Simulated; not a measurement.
# I4Tl2Ag2S, r2SCANh: a self-consistent calculation at fixed positions

Program: an electronic-structure code (development build), plane waves with its own PAW datasets. The cell is a crystal's, with a point defect. It was generated, and needn't be a real material.

## Input

Lengths are in Å, energies in eV and positions fractional. Keys for the starting density, mixing and convergence are left out.

```yaml
crystal:
  lattice:
    - [-4.238763, 4.296212, 3.901748]
    - [4.277635, -4.244329, 3.887581]
    - [4.159036, 4.164601, -3.845258]
  atoms:
    - { symbol: I, position: [0.700146, 0.218234, 0.869305] }
    - { symbol: I, position: [0.170258, 0.349672, 0.504822] }
    - { symbol: I, position: [0.34365, 0.830025, 0.128574] }
    - { symbol: I, position: [0.804852, 0.708103, 0.470219] }
    - { symbol: Tl, position: [0.24837, 0.223744, 0.007115] }
    - { symbol: Tl, position: [0.702093, 0.721041, 0.990316] }
    - { symbol: Ag, position: [0.272997, 0.796122, 0.494616] }
    - { symbol: Ag, position: [0.733763, 0.27968, 0.53666] }
    - { symbol: S, position: [0.252487, 0.054503, 0.642554] }
kpoints:
  mp_grid: { grid: [2, 2, 2], shift: [0, 0, 0] }
magnetization:
  spin_polarized: false
scf:
  occupations: { method: cold, width: 0.2793 }
hamiltonian:
  pseudopotentials: { kind: paw }
  xc: r2scanh
basis:
  ecutwfc: 500
```

## Result

The hybrid ran on the mesh above. Its free energy and density were then corrected to a 3×3×3 mesh, by adding the change that an r2SCAN run showed between the two meshes.

- Free energy: -69138.8744 eV per cell, -7682.0972 eV per atom (its zero depends on the PAW datasets)
- Valence electrons: 138
- k-points at the start of the run: 8
- Spin: not polarised

Electrons near each atom are the smooth valence density's integral over a sphere (radii in Å: I 1.40, Tl 1.40, Ag 1.40, S 1.32). The spheres may overlap, only waves up to 11 Å⁻¹ are summed, and the values aren't ionic charges.

| Atom | Electrons |
|---|---|
| I 1 | 15.14 |
| I 2 | 15.12 |
| I 3 | 15.12 |
| I 4 | 15.10 |
| Tl 5 | 11.26 |
| Tl 6 | 11.16 |
| Ag 7 | 18.58 |
| Ag 8 | 17.97 |
| S 9 | 6.03 |

Long-wave Fourier components of the smooth valence density, as its integral over the cell times exp(-iG·r), in electrons:

| h k l | d, Å | Re | Im |
|---|---|---|---|
| 1 -1 0 | 6.030 | -21.0 | -7.75 |
| 0 0 1 | 5.917 | -23.9 | 5.02 |
| 1 0 0 | 5.769 | -7.84 | -2.74 |
| 0 1 0 | 5.752 | 3.56 | -1.26 |
| 1 0 -1 | 5.693 | -1.65 | 1.86 |
| 0 1 -1 | 5.692 | -12.6 | -1.83 |
| 1 -1 1 | 4.230 | 17.2 | 0.19 |
| 1 -1 -1 | 4.218 | 9.40 | 7.38 |
| 1 1 -1 | 3.894 | 1.47 | -9.40 |
| 2 -1 0 | 3.433 | 29.8 | 5.11 |
| 1 -2 0 | 3.422 | -20.8 | -12.8 |
| 2 -1 -1 | 3.413 | -37.7 | -4.91 |
| 1 -2 1 | 3.412 | 36.4 | 16.2 |
| 1 0 1 | 3.403 | -28.7 | 3.11 |

This state isn't known to be the ground state.
